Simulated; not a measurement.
# NiSc, PBE: a self-consistent calculation at fixed positions

Program: an electronic-structure code (development build), plane waves with its own PAW datasets. The cell is strained, with displaced atoms. It was generated, and needn't be a real material.

## Input

Lengths are in Å, energies in eV and positions fractional. Keys for the starting density, mixing and convergence are left out.

```yaml
crystal:
  lattice:
    - [3.087966, 0.021551, -0.039906]
    - [0.021551, 3.098038, 0.032439]
    - [-0.039906, 0.032439, 3.207699]
  atoms:
    - { symbol: Ni, position: [0.039681, 0.077459, 0.929163] }
    - { symbol: Sc, position: [0.522714, 0.566323, 0.53292] }
kpoints:
  mp_grid: { grid: [6, 6, 6], shift: [0.5, 0.0, 0.0] }
magnetization:
  spin_polarized: false
scf:
  occupations: { method: fermi_dirac }
  lower_state_search: "off"
hamiltonian:
  pseudopotentials: { kind: paw }
  xc: pbe
basis:
  ecutwfc: 420
```

## Result

- Free energy: -7976.3162 eV per cell, -3988.1581 eV per atom (its zero depends on the PAW datasets)
- Energy extrapolated to zero smearing: -7976.2942 eV per cell
- Valence electrons: 29
- k-points at the start of the run: 108
- Spin: not polarised

Electrons near each atom are the smooth valence density's integral over a sphere (radii in Å: Ni 1.38, Sc 1.40). The spheres may overlap, only waves up to 11 Å⁻¹ are summed, and the values aren't ionic charges.

| Atom | Electrons |
|---|---|
| Ni 1 | 17.77 |
| Sc 2 | 9.80 |

Long-wave Fourier components of the smooth valence density, as the integral over the cell of the density times exp(-iG·r), in electrons:

| h k l | d, Å | Re | Im |
|---|---|---|---|
| 0 0 1 | 3.206 | 6.14 | 7.49 |
| 0 1 0 | 3.097 | 6.30 | -3.86 |
| 1 0 0 | 3.087 | 6.99 | -2.50 |
| 1 0 -1 | 2.253 | 13.5 | -7.04 |
| 0 1 1 | 2.251 | 15.3 | -3.23 |
| 0 1 -1 | 2.205 | 11.2 | -10.0 |
| 1 1 0 | 2.202 | 12.2 | -10.0 |
| 1 0 1 | 2.196 | 15.3 | 0.63 |
| 1 -1 0 | 2.171 | 15.2 | 3.85 |
| 1 -1 -1 | 1.825 | 6.19 | -3.63 |
| 1 1 -1 | 1.818 | 0.28 | -7.59 |
| 1 1 1 | 1.812 | 6.56 | -0.28 |
| 1 -1 1 | 1.771 | 3.83 | 5.64 |
| 0 0 2 | 1.603 | 7.85 | 5.47 |

This state isn't known to be the ground state. Spin polarisation was switched off, and a magnetic state may lie much lower.
